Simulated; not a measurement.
# Os2B4, a composed functional: a self-consistent calculation at fixed positions

Program: an electronic-structure code (development build), plane waves with its own PAW datasets. The cell matches entry 1510804 of the Crystallography Open Database, at 0.988 times its volume per atom.

## Input

Lengths are in Å, energies in eV and positions fractional. Keys for the starting density, mixing and convergence are left out.

```yaml
crystal:
  lattice:
    - [4.66549132, 0.0, 0.0]
    - [0.0, 2.86065138, 0.0]
    - [0.0, 0.0, 4.05989381]
  atoms:
    - { symbol: Os, position: [0.0, 0.0, 0.1535] }
    - { symbol: Os, position: [0.5, 0.5, 0.8465] }
    - { symbol: B, position: [0.808, 0.0, 0.632] }
    - { symbol: B, position: [0.192, 0.0, 0.632] }
    - { symbol: B, position: [0.308, 0.5, 0.368] }
    - { symbol: B, position: [0.692, 0.5, 0.368] }
kpoints:
  mp_grid: { grid: [4, 6, 5], shift: [0.0, 0.5, 0.0] }
magnetization:
  spin_polarized: false
scf:
  occupations: { method: fermi_dirac }
  lower_state_search: "off"
hamiltonian:
  pseudopotentials: { kind: paw }
  xc: { exchange: { rpbe: 0.26, rpw86: 0.74 }, correlation: lyp }
basis:
  ecutwfc: 420
```

## Result

- Free energy: -23492.3997 eV per cell, -3915.4000 eV per atom (its zero depends on the PAW datasets)
- Energy extrapolated to zero smearing: -23492.3773 eV per cell
- Valence electrons: 44
- k-points at the start of the run: 27
- Spin: not polarised

Electrons near each atom are the smooth valence density's integral over a sphere (radii in Å: Os 1.40, B 1.15). The spheres may overlap, only waves up to 11 Å⁻¹ are summed, and the values aren't ionic charges.

| Atom | Electrons |
|---|---|
| Os 1 | 15.43 |
| Os 2 | 15.43 |
| B 3 | 3.50 |
| B 4 | 3.50 |
| B 5 | 3.50 |
| B 6 | 3.50 |

Long-wave Fourier components of the smooth valence density, as its integral over the cell times exp(-iG·r), in electrons:

| h k l | d, Å | Re | Im |
|---|---|---|---|
| 0 0 1 | 4.060 | 7.77 | 0.00 |
| 1 0 1 | 3.063 | 0.00 | -13.7 |
| 1 0 -1 | 3.063 | 0.00 | 13.7 |
| 1 1 0 | 2.439 | 15.6 | 0.00 |
| 1 -1 0 | 2.439 | 15.6 | 0.00 |
| 0 1 1 | 2.338 | 0.00 | -8.34 |
| 0 1 -1 | 2.338 | 0.00 | 8.34 |
| 2 0 0 | 2.333 | 10.6 | 0.00 |
| 1 1 1 | 2.091 | 5.57 | 0.00 |
| 1 1 -1 | 2.091 | 5.57 | 0.00 |
| 1 -1 1 | 2.091 | 5.57 | 0.00 |
| 1 -1 -1 | 2.091 | 5.57 | 0.00 |
| 0 0 2 | 2.030 | -4.12 | 0.00 |
| 2 0 1 | 2.023 | 7.05 | 0.00 |

This state isn't known to be the ground state.
